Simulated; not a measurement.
# Ho4Au3Ge4, r2SCAN: a self-consistent calculation at fixed positions

Program: an electronic-structure code (development build), plane waves with its own PAW datasets. The cell is a crystal's, with a point defect. It was generated, and needn't be a real material.

## Input

Lengths are in Å, energies in eV and positions fractional. Keys for the starting density, mixing and convergence are left out.

```yaml
crystal:
  lattice:
    - [6.440555, 3.776336, 0.091836]
    - [-2.265114, 3.981173, -0.121948]
    - [4.528501, -0.232409, 7.285085]
  atoms:
    - { symbol: Ho, position: [0.042642, 0.94638, 0.944934] }
    - { symbol: Ho, position: [0.531329, 0.467052, 0.979584] }
    - { symbol: Ho, position: [0.254626, 0.791384, 0.512169] }
    - { symbol: Ho, position: [0.776219, 0.29964, 0.453696] }
    - { symbol: Au, position: [0.039417, 0.647239, 0.252952] }
    - { symbol: Au, position: [0.500756, 0.176806, 0.286051] }
    - { symbol: Au, position: [0.937826, 0.39419, 0.764466] }
    - { symbol: Ge, position: [0.341562, 0.296252, 0.674909] }
    - { symbol: Ge, position: [0.843451, 0.86112, 0.683462] }
    - { symbol: Ge, position: [0.289548, 0.113549, 0.139047] }
    - { symbol: Ge, position: [0.768119, 0.628395, 0.206439] }
kpoints:
  mp_grid: { grid: [3, 4, 3], shift: [0.5, 0.5, 0.0] }
magnetization:
  spin_polarized: false
scf:
  occupations: { method: fermi_dirac }
  lower_state_search: standard
hamiltonian:
  pseudopotentials: { kind: paw }
  xc: r2scan
basis:
  ecutwfc: 500
```

## Result

- Free energy: -102019.6993 eV per cell, -9274.5181 eV per atom (its zero depends on the PAW datasets)
- Energy extrapolated to zero smearing: -102018.9607 eV per cell
- Valence electrons: 197
- k-points at the start of the run: 18
- Spin: not polarised

Electrons near each atom are the smooth valence density's integral over a sphere (radii in Å: Ho 1.40, Au 1.40, Ge 1.40). The spheres may overlap, only waves up to 11 Å⁻¹ are summed, and the values aren't ionic charges.

| Atom | Electrons |
|---|---|
| Ho 1 | 18.93 |
| Ho 2 | 18.97 |
| Ho 3 | 19.07 |
| Ho 4 | 18.91 |
| Au 5 | 18.12 |
| Au 6 | 18.00 |
| Au 7 | 18.10 |
| Ge 8 | 13.02 |
| Ge 9 | 13.09 |
| Ge 10 | 13.15 |
| Ge 11 | 13.23 |

Long-wave Fourier components of the smooth valence density, as its integral over the cell times exp(-iG·r), in electrons:

| h k l | d, Å | Re | Im |
|---|---|---|---|
| 0 0 1 | 7.169 | -2.43 | -11.1 |
| 1 0 1 | 6.689 | -0.06 | 16.6 |
| 1 0 0 | 6.554 | 15.8 | 1.01 |
| 0 1 -1 | 4.429 | -6.13 | 1.01 |
| 0 1 0 | 4.291 | -10.5 | -9.72 |
| 1 0 2 | 4.071 | -32.7 | -6.75 |
| 1 0 -1 | 3.980 | -0.28 | -19.7 |
| 1 1 0 | 3.925 | 13.6 | 9.03 |
| 1 -1 1 | 3.876 | 17.1 | 8.89 |
| 2 0 1 | 3.732 | 24.9 | -19.2 |
| 0 0 2 | 3.584 | -9.39 | -4.37 |
| 1 -1 2 | 3.498 | 2.01 | -16.6 |
| 1 1 -1 | 3.493 | -6.97 | -19.8 |
| 0 1 -2 | 3.399 | 2.67 | 10.5 |

This state isn't known to be the ground state.
